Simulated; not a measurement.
# CaAuIn, r2SCAN: a self-consistent calculation at fixed positions

Program: an electronic-structure code (development build), plane waves with its own PAW datasets. The cell is a known structure type with other elements put in, at an estimated volume. It was generated, and needn't be a real material.

## Input

Lengths are in Å, energies in eV and positions fractional. Keys for the starting density, mixing and convergence are left out.

```yaml
crystal:
  lattice:
    - [0.0, 3.37929, 3.37929]
    - [3.37929, 0.0, 3.37929]
    - [3.37929, 3.37929, 0.0]
  atoms:
    - { symbol: Ca, position: [0.0, 0.0, 0.0] }
    - { symbol: Au, position: [0.25, 0.25, 0.25] }
    - { symbol: In, position: [0.5, 0.5, 0.5] }
kpoints:
  mp_grid: { grid: [5, 5, 5], shift: [0.0, 0.0, 0.0] }
magnetization:
  spin_polarized: false
scf:
  occupations: { method: fermi_dirac }
  lower_state_search: "off"
hamiltonian:
  pseudopotentials: { kind: paw }
  xc: r2scan
basis:
  ecutwfc: 500
```

## Result

- Free energy: -20598.9569 eV per cell, -6866.3190 eV per atom (its zero depends on the PAW datasets)
- Energy extrapolated to zero smearing: -20598.9238 eV per cell
- Valence electrons: 42
- k-points at the start of the run: 10
- Spin: not polarised

Electrons near each atom are the smooth valence density's integral over a sphere (radii in Å: Ca 1.40, Au 1.40, In 1.40). The spheres may overlap, only waves up to 11 Å⁻¹ are summed, and the values aren't ionic charges.

| Atom | Electrons |
|---|---|
| Ca 1 | 8.47 |
| Au 2 | 17.97 |
| In 3 | 11.45 |

Long-wave Fourier components of the smooth valence density, as the integral over the cell of the density times exp(-iG·r), in electrons:

| h k l | d, Å | Re | Im |
|---|---|---|---|
| 0 1 0 | 3.902 | -2.44 | -14.2 |
| 1 0 0 | 3.902 | -2.44 | -14.2 |
| 0 0 1 | 3.902 | -2.44 | -14.2 |
| 1 1 1 | 3.902 | -2.44 | 14.2 |
| 1 1 0 | 3.379 | 1.50 | 0.00 |
| 0 1 1 | 3.379 | 1.50 | 0.00 |
| 1 0 1 | 3.379 | 1.50 | 0.00 |
| 0 1 -1 | 2.389 | 19.6 | 0.00 |
| 1 0 -1 | 2.389 | 19.6 | 0.00 |
| 1 -1 0 | 2.389 | 19.6 | 0.00 |
| 1 1 2 | 2.389 | 19.6 | 0.00 |
| 1 2 1 | 2.389 | 19.6 | 0.00 |
| 2 1 1 | 2.389 | 19.6 | 0.00 |
| 0 2 1 | 2.038 | -1.17 | 7.19 |

This state isn't known to be the ground state.
